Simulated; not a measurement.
# RhLiO2, a composed functional: a self-consistent calculation at fixed positions

Program: an electronic-structure code (development build), plane waves with its own PAW datasets. The cell matches entry 1008161 of the Crystallography Open Database, at 1.026 times its volume per atom.

## Input

Lengths are in Å, energies in eV and positions fractional. Keys for the starting density, mixing and convergence are left out.

```yaml
crystal:
  lattice:
    - [3.046007, 0.0, 0.0]
    - [-1.523003, 2.637922, 0.0]
    - [-1.523003, 0.879307, 4.807718]
  atoms:
    - { symbol: Rh, position: [0.0, 0.0, 0.0] }
    - { symbol: Li, position: [0.5, 0.5, 0.5] }
    - { symbol: O, position: [0.25, 0.75, 0.75] }
    - { symbol: O, position: [0.75, 0.25, 0.25] }
kpoints:
  mp_grid: { grid: [7, 7, 4], shift: [0.5, 0.5, 0.0] }
magnetization:
  spin_polarized: false
scf:
  occupations: { method: fermi_dirac }
  lower_state_search: "off"
hamiltonian:
  pseudopotentials: { kind: paw }
  xc: { exchange: r2scan, correlation: pbesol }
basis:
  ecutwfc: 500
```

## Result

- Free energy: -7769.2117 eV per cell, -1942.3029 eV per atom (its zero depends on the PAW datasets)
- Energy extrapolated to zero smearing: -7769.2117 eV per cell
- Valence electrons: 32
- k-points at the start of the run: 60
- Spin: not polarised

Electrons near each atom are the smooth valence density's integral over a sphere (radii in Å: Rh 1.40, Li 1.40, O 0.95). The spheres may overlap, only waves up to 11 Å⁻¹ are summed, and the values aren't ionic charges.

| Atom | Electrons |
|---|---|
| Rh 1 | 16.30 |
| Li 2 | 3.22 |
| O 3 | 5.68 |
| O 4 | 5.68 |

Long-wave Fourier components of the smooth valence density, as its integral over the cell times exp(-iG·r), in electrons:

| h k l | d, Å | Re | Im |
|---|---|---|---|
| 0 0 1 | 4.808 | 11.5 | 0.00 |
| 1 0 0 | 2.595 | 7.61 | 0.00 |
| 1 -1 -1 | 2.595 | 7.61 | 0.00 |
| 0 1 0 | 2.595 | 7.61 | 0.00 |
| 1 -1 0 | 2.477 | 2.82 | 0.00 |
| 1 0 -1 | 2.477 | 2.82 | 0.00 |
| 0 1 1 | 2.477 | 2.82 | 0.00 |
| 0 0 2 | 2.404 | 2.79 | 0.00 |
| 1 0 1 | 2.129 | 15.4 | 0.00 |
| 1 -1 -2 | 2.129 | 15.4 | 0.00 |
| 0 1 -1 | 2.129 | 15.4 | 0.00 |
| 1 -1 1 | 1.947 | 5.04 | 0.00 |
| 1 0 -2 | 1.947 | 5.04 | 0.00 |
| 0 1 2 | 1.947 | 5.04 | 0.00 |

This state isn't known to be the ground state.
